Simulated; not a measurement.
# YRh2Ge2, r2SCAN: a self-consistent calculation at fixed positions

Program: an electronic-structure code (development build), plane waves with its own PAW datasets. The cell is a known structure type with other elements put in, at an estimated volume. It was generated, and needn't be a real material.

## Input

Lengths are in Å, energies in eV and positions fractional. Keys for the starting density, mixing and convergence are left out.

```yaml
crystal:
  lattice:
    - [0.0, 4.176861, 0.0]
    - [4.176861, 0.0, 0.0]
    - [2.088431, 2.088431, -4.86246]
  atoms:
    - { symbol: "Y", position: [0.0, 0.0, 0.0] }
    - { symbol: Rh, position: [0.75, 0.25, 0.5] }
    - { symbol: Rh, position: [0.25, 0.75, 0.5] }
    - { symbol: Ge, position: [0.371, 0.371, 0.258] }
    - { symbol: Ge, position: [0.629, 0.629, 0.742] }
kpoints:
  mp_grid: { grid: [5, 5, 4], shift: [0.5, 0.5, 0.5] }
magnetization:
  spin_polarized: false
scf:
  occupations: { method: fermi_dirac }
  lower_state_search: "off"
hamiltonian:
  pseudopotentials: { kind: paw }
  xc: r2scan
basis:
  ecutwfc: 500
```

## Result

- Free energy: -25300.7232 eV per cell, -5060.1446 eV per atom (its zero depends on the PAW datasets)
- Energy extrapolated to zero smearing: -25300.6740 eV per cell
- Valence electrons: 73
- k-points at the start of the run: 30
- Spin: not polarised

Electrons near each atom are the smooth valence density's integral over a sphere (radii in Å: Y 1.40, Rh 1.40, Ge 1.40). The spheres may overlap, only waves up to 11 Å⁻¹ are summed, and the values aren't ionic charges.

| Atom | Electrons |
|---|---|
| Y 1 | 8.80 |
| Rh 2 | 16.66 |
| Rh 3 | 16.66 |
| Ge 4 | 13.60 |
| Ge 5 | 13.60 |

Long-wave Fourier components of the smooth valence density, as its integral over the cell times exp(-iG·r), in electrons:

| h k l | d, Å | Re | Im |
|---|---|---|---|
| 0 0 1 | 4.862 | -21.6 | 0.00 |
| 0 1 0 | 3.838 | -8.45 | 0.00 |
| 0 1 1 | 3.838 | -8.44 | 0.00 |
| 1 0 0 | 3.838 | -8.45 | 0.00 |
| 1 0 1 | 3.838 | -8.44 | 0.00 |
| 1 1 1 | 2.954 | 3.01 | 0.00 |
| 1 -1 0 | 2.954 | 3.02 | 0.00 |
| 0 1 -1 | 2.561 | 17.5 | 0.00 |
| 1 0 -1 | 2.561 | 17.5 | 0.00 |
| 0 1 2 | 2.561 | 17.5 | 0.00 |
| 1 0 2 | 2.561 | 17.5 | 0.00 |
| 1 1 0 | 2.524 | 21.4 | 0.00 |
| 1 1 2 | 2.524 | 21.4 | 0.00 |
| 1 -1 1 | 2.524 | 21.4 | 0.00 |

This state isn't known to be the ground state.
